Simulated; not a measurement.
# Co2Se2, PBE: a self-consistent calculation at fixed positions

Program: an electronic-structure code (development build), plane waves with its own PAW datasets. The cell is a known structure type with other elements put in, then strained and with its atoms displaced. It was generated, and needn't be a real material.

## Input

Lengths are in Å, energies in eV and positions fractional. Keys for the starting density, mixing and convergence are left out.

```yaml
crystal:
  lattice:
    - [1.864273, 3.225507, 0.107894]
    - [-1.956897, 3.278983, 0.104748]
    - [0.005161, 0.201428, 6.419488]
  atoms:
    - { symbol: Co, position: [0.406131, 0.35991, 0.967742] }
    - { symbol: Co, position: [0.64798, 0.600463, 0.509838] }
    - { symbol: Se, position: [0.247802, 0.363363, 0.410867] }
    - { symbol: Se, position: [0.586425, 0.747674, 0.892109] }
kpoints:
  mp_grid: { grid: [6, 5, 3], shift: [0.5, 0.0, 0.5] }
magnetization:
  spin_polarized: false
scf:
  occupations: { method: fermi_dirac }
  lower_state_search: "off"
hamiltonian:
  pseudopotentials: { kind: paw }
  xc: pbe
basis:
  ecutwfc: 420
```

## Result

- Free energy: -21188.4137 eV per cell, -5297.1034 eV per atom (its zero depends on the PAW datasets)
- Energy extrapolated to zero smearing: -21188.3335 eV per cell
- Valence electrons: 66
- k-points at the start of the run: 45
- Spin: not polarised

Electrons near each atom are the smooth valence density's integral over a sphere (radii in Å: Co 1.39, Se 1.40). The spheres may overlap, only waves up to 11 Å⁻¹ are summed, and the values aren't ionic charges.

| Atom | Electrons |
|---|---|
| Co 1 | 17.18 |
| Co 2 | 17.00 |
| Se 3 | 15.37 |
| Se 4 | 15.69 |

Long-wave Fourier components of the smooth valence density, as the integral over the cell of the density times exp(-iG·r), in electrons:

| h k l | d, Å | Re | Im |
|---|---|---|---|
| 0 0 1 | 6.410 | -1.28 | 5.53 |
| 0 1 0 | 3.334 | -26.8 | 0.41 |
| 1 0 0 | 3.252 | -28.3 | -2.25 |
| 1 1 0 | 3.246 | -12.9 | -2.56 |
| 0 0 2 | 3.205 | 32.1 | 24.8 |
| 0 1 1 | 2.995 | -1.45 | -0.09 |
| 1 1 1 | 2.974 | 11.7 | 12.8 |
| 1 0 1 | 2.942 | -18.4 | -11.8 |
| 0 1 -1 | 2.922 | 17.5 | -2.90 |
| 1 0 -1 | 2.861 | -1.70 | 4.82 |
| 1 1 -1 | 2.824 | -3.60 | 10.2 |
| 1 1 2 | 2.357 | -6.07 | -10.3 |
| 0 1 2 | 2.346 | -16.3 | -9.51 |
| 1 0 2 | 2.323 | -9.27 | -10.0 |

This state isn't known to be the ground state. Spin polarisation was switched off, and a magnetic state may lie much lower.
